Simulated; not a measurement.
# H6Cl2Os2, PBE: a self-consistent calculation at fixed positions

Program: an electronic-structure code (development build), plane waves with its own PAW datasets. The cell is a known structure type with other elements put in, then strained and with its atoms displaced. It was generated, and needn't be a real material.

## Input

Lengths are in Å, energies in eV and positions fractional. Keys for the starting density, mixing and convergence are left out.

```yaml
crystal:
  lattice:
    - [6.809294, -0.015443, -0.050756]
    - [-0.009465, 4.227884, -0.00161]
    - [-1.613953, 0.001728, 4.816662]
  atoms:
    - { symbol: H, position: [0.193211, 0.864999, 0.352937] }
    - { symbol: H, position: [0.812621, 0.36139, 0.6516] }
    - { symbol: H, position: [0.150749, 0.610604, 0.286365] }
    - { symbol: H, position: [0.849835, 0.111219, 0.709039] }
    - { symbol: H, position: [0.26434, 0.895252, 0.569558] }
    - { symbol: H, position: [0.733592, 0.398378, 0.428715] }
    - { symbol: Cl, position: [0.363382, 0.992714, 0.174335] }
    - { symbol: Cl, position: [0.632604, 0.48918, 0.83333] }
    - { symbol: Os, position: [0.016321, 0.043214, 0.264467] }
    - { symbol: Os, position: [0.989616, 0.541053, 0.735545] }
kpoints:
  mp_grid: { grid: [3, 4, 4], shift: [0.5, 0.0, 0.5] }
magnetization:
  spin_polarized: false
scf:
  occupations: { method: fermi_dirac }
  lower_state_search: "off"
hamiltonian:
  pseudopotentials: { kind: paw }
  xc: pbe
basis:
  ecutwfc: 420
```

## Result

- Free energy: -25009.8144 eV per cell, -2500.9814 eV per atom (its zero depends on the PAW datasets)
- Energy extrapolated to zero smearing: -25009.7182 eV per cell
- Valence electrons: 52
- k-points at the start of the run: 24
- Spin: not polarised

Electrons near each atom are the smooth valence density's integral over a sphere (radii in Å: H 0.66, Cl 1.28, Os 1.40). The spheres may overlap, only waves up to 11 Å⁻¹ are summed, and the values aren't ionic charges.

| Atom | Electrons |
|---|---|
| H 1 | 1.06 |
| H 2 | 1.05 |
| H 3 | 0.54 |
| H 4 | 0.55 |
| H 5 | 0.56 |
| H 6 | 0.54 |
| Cl 7 | 6.15 |
| Cl 8 | 6.12 |
| Os 9 | 14.68 |
| Os 10 | 14.66 |

Long-wave Fourier components of the smooth valence density, as its integral over the cell times exp(-iG·r), in electrons:

| h k l | d, Å | Re | Im |
|---|---|---|---|
| 1 0 0 | 6.440 | 21.2 | -0.63 |
| 0 0 1 | 4.804 | -0.06 | -0.10 |
| 1 0 -1 | 4.640 | 4.72 | 0.13 |
| 0 1 0 | 4.228 | -0.06 | -0.27 |
| 1 -1 0 | 3.542 | -2.17 | -9.23 |
| 1 1 0 | 3.527 | 2.17 | -9.36 |
| 1 0 1 | 3.363 | -13.5 | 0.20 |
| 2 0 0 | 3.220 | 15.7 | -0.73 |
| 2 0 -1 | 3.198 | -1.70 | -0.45 |
| 0 1 -1 | 3.175 | 2.94 | 24.0 |
| 0 1 1 | 3.173 | -3.28 | -24.1 |
| 1 -1 -1 | 3.129 | -2.48 | 12.2 |
| 1 1 -1 | 3.121 | 3.66 | 12.0 |
| 1 -1 1 | 2.636 | 4.10 | -12.5 |

This state isn't known to be the ground state.
